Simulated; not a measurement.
# Bi2O4ReSm, PBE: a self-consistent calculation at fixed positions

Program: an electronic-structure code (development build), plane waves with its own PAW datasets. The cell is a known structure type with other elements put in, then strained and with its atoms displaced. It was generated, and needn't be a real material.

## Input

Lengths are in Å, energies in eV and positions fractional. Keys for the starting density, mixing and convergence are left out.

```yaml
crystal:
  lattice:
    - [3.654667, -0.032237, 0.047096]
    - [-0.032237, 3.78286, -0.085166]
    - [0.114754, -0.207515, 9.123051]
  atoms:
    - { symbol: Bi, position: [0.503849, 0.518683, 0.740563] }
    - { symbol: Bi, position: [0.486412, 0.48871, 0.252496] }
    - { symbol: O, position: [0.49703, 0.996739, 0.855293] }
    - { symbol: O, position: [0.006632, 0.537932, 0.85312] }
    - { symbol: O, position: [0.490774, 0.975701, 0.137771] }
    - { symbol: O, position: [0.024907, 0.526938, 0.148158] }
    - { symbol: Re, position: [0.990775, 0.016652, 0.495128] }
    - { symbol: Sm, position: [0.979542, 0.001303, 0.997902] }
kpoints:
  mp_grid: { grid: [5, 5, 2], shift: [0.0, 0.0, 0.0] }
magnetization:
  spin_polarized: false
scf:
  occupations: { method: fermi_dirac }
  lower_state_search: "off"
hamiltonian:
  pseudopotentials: { kind: paw }
  xc: pbe
basis:
  ecutwfc: 420
```

## Result

- Free energy: -46165.2688 eV per cell, -5770.6586 eV per atom (its zero depends on the PAW datasets)
- Energy extrapolated to zero smearing: -46164.8615 eV per cell
- Valence electrons: 85
- k-points at the start of the run: 26
- Spin: not polarised

Electrons near each atom are the smooth valence density's integral over a sphere (radii in Å: Bi 1.40, O 0.95, Re 1.40, Sm 1.40). The spheres may overlap, only waves up to 11 Å⁻¹ are summed, and the values aren't ionic charges.

| Atom | Electrons |
|---|---|
| Bi 1 | 13.04 |
| Bi 2 | 13.09 |
| O 3 | 5.81 |
| O 4 | 5.83 |
| O 5 | 5.80 |
| O 6 | 5.84 |
| Re 7 | 13.10 |
| Sm 8 | 14.14 |

Long-wave Fourier components of the smooth valence density, as its integral over the cell times exp(-iG·r), in electrons:

| h k l | d, Å | Re | Im |
|---|---|---|---|
| 0 0 1 | 9.114 | 14.0 | -0.12 |
| 0 0 2 | 4.557 | -3.69 | -0.01 |
| 0 1 0 | 3.780 | 1.64 | 2.20 |
| 1 0 0 | 3.653 | 1.29 | -0.04 |
| 0 1 -1 | 3.548 | 3.25 | 2.45 |
| 0 1 1 | 3.437 | 0.29 | 2.73 |
| 1 0 1 | 3.421 | -0.66 | -0.38 |
| 1 0 -1 | 3.362 | 2.44 | 0.18 |
| 0 0 3 | 3.038 | -14.0 | -0.69 |
| 0 1 -2 | 2.976 | 32.3 | -3.26 |
| 1 0 2 | 2.886 | 29.8 | 3.71 |
| 0 1 2 | 2.847 | 31.7 | -0.44 |
| 1 0 -2 | 2.816 | 30.2 | 0.74 |
| 1 -1 0 | 2.649 | 11.6 | 2.43 |

This state isn't known to be the ground state.
